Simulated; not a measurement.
# Mn12Dy, PBE: a self-consistent calculation at fixed positions

Program: an electronic-structure code (development build), plane waves with its own PAW datasets. The cell is a crystal's, with a point defect. It was generated, and needn't be a real material.

## Input

Lengths are in Å, energies in eV and positions fractional. Keys for the starting density, mixing and convergence are left out.

```yaml
crystal:
  lattice:
    - [-0.071147, -0.002063, 4.871635]
    - [4.470291, -4.566972, 2.372902]
    - [4.464108, 4.489643, -2.502491]
  atoms:
    - { symbol: Mn, position: [0.508274, 0.781313, 0.789598] }
    - { symbol: Mn, position: [0.256079, 0.252379, 0.796981] }
    - { symbol: Mn, position: [0.499865, 0.225169, 0.233145] }
    - { symbol: Mn, position: [0.736614, 0.771225, 0.211111] }
    - { symbol: Mn, position: [0.523869, 3.7e-05, 0.519357] }
    - { symbol: Mn, position: [0.462426, 0.497028, 0.995047] }
    - { symbol: Mn, position: [0.991614, 0.998577, 0.487211] }
    - { symbol: Mn, position: [0.039246, 0.469506, 0.031817] }
    - { symbol: Dy, position: [0.022135, 0.992553, 0.002892] }
    - { symbol: Mn, position: [0.042064, 0.276188, 0.314375] }
    - { symbol: Mn, position: [0.372254, 0.669283, 0.326673] }
    - { symbol: Mn, position: [0.000577, 0.698033, 0.661814] }
    - { symbol: Mn, position: [0.651798, 0.344856, 0.631329] }
kpoints:
  mp_grid: { grid: [4, 3, 3], shift: [0.5, 0.5, 0.0] }
magnetization:
  spin_polarized: false
scf:
  occupations: { method: fermi_dirac }
  lower_state_search: "off"
hamiltonian:
  pseudopotentials: { kind: paw }
  xc: pbe
basis:
  ecutwfc: 420
```

## Result

- Free energy: -57380.4757 eV per cell, -4413.8827 eV per atom (its zero depends on the PAW datasets)
- Energy extrapolated to zero smearing: -57379.7658 eV per cell
- Valence electrons: 200
- k-points at the start of the run: 18
- Spin: not polarised

Electrons near each atom are the smooth valence density's integral over a sphere (radii in Å: Mn 1.40, Dy 1.40). The spheres may overlap, only waves up to 11 Å⁻¹ are summed, and the values aren't ionic charges.

| Atom | Electrons |
|---|---|
| Mn 1 | 14.41 |
| Mn 2 | 14.58 |
| Mn 3 | 14.74 |
| Mn 4 | 14.49 |
| Mn 5 | 14.78 |
| Mn 6 | 14.86 |
| Mn 7 | 14.79 |
| Mn 8 | 14.91 |
| Dy 9 | 17.96 |
| Mn 10 | 14.56 |
| Mn 11 | 14.38 |
| Mn 12 | 14.39 |
| Mn 13 | 14.26 |

Long-wave Fourier components of the smooth valence density, as its integral over the cell times exp(-iG·r), in electrons:

| h k l | d, Å | Re | Im |
|---|---|---|---|
| 0 1 0 | 6.413 | 3.42 | -2.04 |
| 0 0 1 | 6.304 | 1.46 | -5.61 |
| 0 1 -1 | 4.527 | -17.4 | 0.09 |
| 0 1 1 | 4.465 | -26.9 | -0.67 |
| 1 0 -1 | 4.329 | 3.71 | -9.73 |
| 1 1 -1 | 4.291 | -2.41 | -1.13 |
| 1 0 0 | 4.287 | -2.16 | -7.09 |
| 1 1 0 | 4.224 | 0.78 | 4.02 |
| 0 2 0 | 3.207 | -14.5 | 7.71 |
| 0 0 2 | 3.152 | -2.80 | -4.77 |
| 1 -1 -1 | 3.146 | 6.99 | 11.4 |
| 1 -1 0 | 3.140 | 22.4 | 9.37 |
| 1 0 -2 | 3.121 | -0.89 | 5.60 |
| 1 1 -2 | 3.117 | 7.82 | 1.49 |

This state isn't known to be the ground state.
